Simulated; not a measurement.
# Cu3BeCdYb, PBEsol: a self-consistent calculation at fixed positions

Program: an electronic-structure code (development build), plane waves with its own PAW datasets. The cell is a crystal's, with a point defect. It was generated, and needn't be a real material.

## Input

Lengths are in Å, energies in eV and positions fractional. Keys for the starting density, mixing and convergence are left out.

```yaml
crystal:
  lattice:
    - [-0.043729, 3.601749, 3.48424]
    - [3.387057, -0.033, 3.47351]
    - [3.528486, 3.732448, -0.174429]
  atoms:
    - { symbol: Cu, position: [0.36584, 0.35373, 0.385009] }
    - { symbol: Cu, position: [0.891572, 0.296358, 0.383283] }
    - { symbol: Cu, position: [0.396753, 0.364749, 0.846775] }
    - { symbol: Be, position: [0.309011, 0.88501, 0.362264] }
    - { symbol: Cd, position: [0.01147, 0.976824, 0.941659] }
    - { symbol: Yb, position: [0.721223, 0.77208, 0.745714] }
kpoints:
  mp_grid: { grid: [5, 5, 4], shift: [0.5, 0.0, 0.0] }
magnetization:
  spin_polarized: false
scf:
  occupations: { method: fermi_dirac }
  lower_state_search: "off"
hamiltonian:
  pseudopotentials: { kind: paw }
  xc: pbesol
basis:
  ecutwfc: 420
```

## Result

- Free energy: -41717.2860 eV per cell, -6952.8810 eV per atom (its zero depends on the PAW datasets)
- Energy extrapolated to zero smearing: -41717.2039 eV per cell
- Valence electrons: 103
- k-points at the start of the run: 51
- Spin: not polarised

Electrons near each atom are the smooth valence density's integral over a sphere (radii in Å: Cu 1.40, Be 1.31, Cd 1.40, Yb 1.40). The spheres may overlap, only waves up to 11 Å⁻¹ are summed, and the values aren't ionic charges.

| Atom | Electrons |
|---|---|
| Cu 1 | 18.64 |
| Cu 2 | 18.75 |
| Cu 3 | 18.68 |
| Be 4 | 1.92 |
| Cd 5 | 18.87 |
| Yb 6 | 22.24 |

Long-wave Fourier components of the smooth valence density, as its integral over the cell times exp(-iG·r), in electrons:

| h k l | d, Å | Re | Im |
|---|---|---|---|
| 0 0 1 | 4.298 | -1.34 | 16.0 |
| 1 0 0 | 4.100 | 0.89 | 4.91 |
| 0 1 0 | 4.072 | -6.14 | -18.9 |
| 1 1 1 | 4.027 | 0.21 | -4.55 |
| 1 0 1 | 3.680 | -5.56 | -14.2 |
| 1 1 0 | 3.560 | 1.32 | 16.1 |
| 0 1 1 | 3.475 | -8.86 | 22.8 |
| 0 1 -1 | 2.617 | 37.7 | 6.21 |
| 1 1 2 | 2.559 | 9.86 | 9.34 |
| 1 0 -1 | 2.554 | 12.8 | 3.80 |
| 2 1 1 | 2.504 | 12.5 | 2.09 |
| 1 -1 0 | 2.495 | 40.1 | 5.70 |
| 1 2 1 | 2.425 | 32.3 | 13.7 |
| 1 0 2 | 2.256 | 23.4 | -12.2 |

This state isn't known to be the ground state.
